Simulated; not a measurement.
# Yb2Ni4, LDA with spin-orbit coupling: a self-consistent calculation at fixed positions

Program: an electronic-structure code (development build), plane waves with its own PAW datasets. The cell is a known structure type with other elements put in, then strained and with its atoms displaced. It was generated, and needn't be a real material.

## Input

Lengths are in Å, energies in eV and positions fractional. Keys for the starting density, mixing and convergence are left out.

```yaml
crystal:
  lattice:
    - [-0.020411, 3.572732, 3.641096]
    - [3.565031, -0.012458, 3.633143]
    - [3.586452, 3.586201, -0.033879]
  atoms:
    - { symbol: Yb, position: [0.975002, 0.043415, 0.005479], spin: 1, spin_axis: [0.70712, 0.70707, -0.00668] }
    - { symbol: Yb, position: [0.264189, 0.285905, 0.221687], spin: 1, spin_axis: [0.70712, 0.70707, -0.00668] }
    - { symbol: Ni, position: [0.659033, 0.599559, 0.618096], spin: 2, spin_axis: [0.70712, 0.70707, -0.00668] }
    - { symbol: Ni, position: [0.11073, 0.60638, 0.646585], spin: 2, spin_axis: [0.70712, 0.70707, -0.00668] }
    - { symbol: Ni, position: [0.604532, 0.60799, 0.146337], spin: 2, spin_axis: [0.70712, 0.70707, -0.00668] }
    - { symbol: Ni, position: [0.63975, 0.112221, 0.609356], spin: 2, spin_axis: [0.70712, 0.70707, -0.00668] }
kpoints:
  mp_grid: { grid: [4, 4, 4], shift: [0.5, 0.5, 0.5] }
magnetization:
  noncollinear: true
  spin_orbit: true
scf:
  occupations: { method: fermi_dirac }
hamiltonian:
  pseudopotentials: { kind: paw_fr }
  xc: lda
basis:
  ecutwfc: 420
```

## Result

- Free energy: -50248.4684 eV per cell, -8374.7447 eV per atom (its zero depends on the PAW datasets)
- Energy extrapolated to zero smearing: -50248.2479 eV per cell
- Valence electrons: 120
- k-points at the start of the run: 64
- Spin: spinor wavefunctions, with every site's spin moment under 0.01 μB

Electrons near each atom are the smooth valence density's integral over a sphere (radii in Å: Yb 1.40, Ni 1.38). The spheres may overlap, only waves up to 11 Å⁻¹ are summed, and the values aren't ionic charges.

| Atom | Electrons |
|---|---|
| Yb 1 | 22.22 |
| Yb 2 | 22.17 |
| Ni 3 | 17.72 |
| Ni 4 | 17.71 |
| Ni 5 | 17.72 |
| Ni 6 | 17.70 |

Long-wave Fourier components of the smooth valence density, as its integral over the cell times exp(-iG·r), in electrons:

| h k l | d, Å | Re | Im |
|---|---|---|---|
| 0 0 1 | 4.192 | -0.68 | 0.66 |
| 1 0 0 | 4.172 | -1.32 | 8.30 |
| 0 1 0 | 4.160 | -10.7 | -5.66 |
| 1 1 1 | 4.141 | 2.85 | -8.53 |
| 1 1 0 | 3.654 | 0.58 | 3.66 |
| 0 1 1 | 3.586 | -0.35 | -4.54 |
| 1 0 1 | 3.586 | -1.73 | 0.81 |
| 1 0 -1 | 2.574 | 28.9 | -12.7 |
| 0 1 -1 | 2.568 | 27.8 | -7.47 |
| 2 1 1 | 2.550 | 29.1 | 0.36 |
| 1 2 1 | 2.545 | 26.9 | -10.2 |
| 1 1 2 | 2.536 | 28.7 | -0.62 |
| 1 -1 0 | 2.535 | 27.1 | 6.29 |
| 1 1 -1 | 2.207 | 27.2 | -22.1 |

This state isn't known to be the ground state.
